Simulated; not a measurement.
# ZnKCl3, r2SCAN: a self-consistent calculation at fixed positions

Program: an electronic-structure code (development build), plane waves with its own PAW datasets. The cell is a known structure type with other elements put in, at an estimated volume. It was generated, and needn't be a real material.

## Input

Lengths are in Å, energies in eV and positions fractional. Keys for the starting density, mixing and convergence are left out.

```yaml
crystal:
  lattice:
    - [5.289398, 0.0, 0.0]
    - [0.0, 5.289398, 0.0]
    - [0.0, 0.0, 5.289398]
  atoms:
    - { symbol: Zn, position: [0.5, 0.5, 0.5] }
    - { symbol: K, position: [0.0, 0.0, 0.0] }
    - { symbol: Cl, position: [0.5, 0.5, 0.0] }
    - { symbol: Cl, position: [0.0, 0.5, 0.5] }
    - { symbol: Cl, position: [0.5, 0.0, 0.5] }
kpoints:
  mp_grid: { grid: [4, 4, 4], shift: [0.0, 0.0, 0.0] }
magnetization:
  spin_polarized: false
scf:
  occupations: { method: fermi_dirac }
  lower_state_search: "off"
hamiltonian:
  pseudopotentials: { kind: paw }
  xc: r2scan
basis:
  ecutwfc: 500
```

## Result

- Free energy: -8126.4888 eV per cell, -1625.2978 eV per atom (its zero depends on the PAW datasets)
- Energy extrapolated to zero smearing: -8126.4888 eV per cell
- Valence electrons: 42
- k-points at the start of the run: 10
- Spin: not polarised

Electrons near each atom are the smooth valence density's integral over a sphere (radii in Å: Zn 1.40, K 1.40, Cl 1.28). The spheres may overlap, only waves up to 11 Å⁻¹ are summed, and the values aren't ionic charges.

| Atom | Electrons |
|---|---|
| Zn 1 | 10.66 |
| K 2 | 7.72 |
| Cl 3 | 6.18 |
| Cl 4 | 6.18 |
| Cl 5 | 6.18 |

Long-wave Fourier components of the smooth valence density, as its integral over the cell times exp(-iG·r), in electrons:

| h k l | d, Å | Re | Im |
|---|---|---|---|
| 0 0 1 | 5.289 | -8.87 | 0.00 |
| 0 1 0 | 5.289 | -8.87 | 0.00 |
| 1 0 0 | 5.289 | -8.87 | 0.00 |
| 0 1 1 | 3.740 | 10.5 | 0.00 |
| 0 1 -1 | 3.740 | 10.5 | 0.00 |
| 1 0 1 | 3.740 | 10.5 | 0.00 |
| 1 0 -1 | 3.740 | 10.5 | 0.00 |
| 1 1 0 | 3.740 | 10.5 | 0.00 |
| 1 -1 0 | 3.740 | 10.5 | 0.00 |
| 1 1 1 | 3.054 | 7.53 | 0.00 |
| 1 1 -1 | 3.054 | 7.53 | 0.00 |
| 1 -1 1 | 3.054 | 7.53 | 0.00 |
| 1 -1 -1 | 3.054 | 7.53 | 0.00 |
| 0 0 2 | 2.645 | 20.8 | 0.00 |

This state isn't known to be the ground state.
